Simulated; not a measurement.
# Pd4ZnSe, r2SCAN: a self-consistent calculation at fixed positions

Program: an electronic-structure code (development build), plane waves with its own PAW datasets. The cell is a crystal's, with a point defect. It was generated, and needn't be a real material.

## Input

Lengths are in Å, energies in eV and positions fractional. Keys for the starting density, mixing and convergence are left out.

```yaml
crystal:
  lattice:
    - [3.898886, 0.070035, 0.019528]
    - [0.070035, 4.009019, 0.0104]
    - [0.034299, 0.018266, 6.745728]
  atoms:
    - { symbol: Pd, position: [0.546815, 0.972801, 0.737437] }
    - { symbol: Pd, position: [0.037596, 0.538571, 0.748474] }
    - { symbol: Pd, position: [0.517121, 0.999235, 0.291923] }
    - { symbol: Pd, position: [0.939103, 0.113834, 0.953194] }
    - { symbol: Zn, position: [0.448488, 0.500712, 0.03662] }
    - { symbol: Se, position: [0.113787, 0.011887, 0.467483] }
kpoints:
  mp_grid: { grid: [5, 5, 3], shift: [0.5, 0.0, 0.5] }
magnetization:
  spin_polarized: false
scf:
  occupations: { method: fermi_dirac }
  lower_state_search: "off"
hamiltonian:
  pseudopotentials: { kind: paw }
  xc: r2scan
basis:
  ecutwfc: 500
```

## Result

- Free energy: -36743.7617 eV per cell, -6123.9603 eV per atom (its zero depends on the PAW datasets)
- Energy extrapolated to zero smearing: -36743.7081 eV per cell
- Valence electrons: 100
- k-points at the start of the run: 38
- Spin: not polarised

Electrons near each atom are the smooth valence density's integral over a sphere (radii in Å: Pd 1.40, Zn 1.40, Se 1.40). The spheres may overlap, only waves up to 11 Å⁻¹ are summed, and the values aren't ionic charges.

| Atom | Electrons |
|---|---|
| Pd 1 | 17.64 |
| Pd 2 | 17.62 |
| Pd 3 | 17.84 |
| Pd 4 | 17.85 |
| Zn 5 | 11.31 |
| Se 6 | 15.90 |

Long-wave Fourier components of the smooth valence density, as its integral over the cell times exp(-iG·r), in electrons:

| h k l | d, Å | Re | Im |
|---|---|---|---|
| 0 0 1 | 6.745 | 6.39 | 16.2 |
| 0 1 0 | 4.007 | 27.5 | -4.28 |
| 1 0 0 | 3.897 | -0.36 | -3.85 |
| 0 1 1 | 3.453 | -18.1 | -17.2 |
| 0 1 -1 | 3.438 | -12.2 | 2.33 |
| 1 0 1 | 3.389 | -4.47 | 24.6 |
| 0 0 2 | 3.373 | -6.90 | 11.9 |
| 1 0 -1 | 3.360 | 1.53 | -7.29 |
| 1 1 0 | 2.844 | -6.41 | -0.93 |
| 1 -1 0 | 2.745 | -10.6 | 12.0 |
| 1 1 1 | 2.631 | 8.39 | -4.16 |
| 1 1 -1 | 2.611 | 18.2 | 15.3 |
| 0 1 2 | 2.587 | 3.87 | 4.85 |
| 0 1 -2 | 2.574 | -4.69 | -25.7 |

This state isn't known to be the ground state.
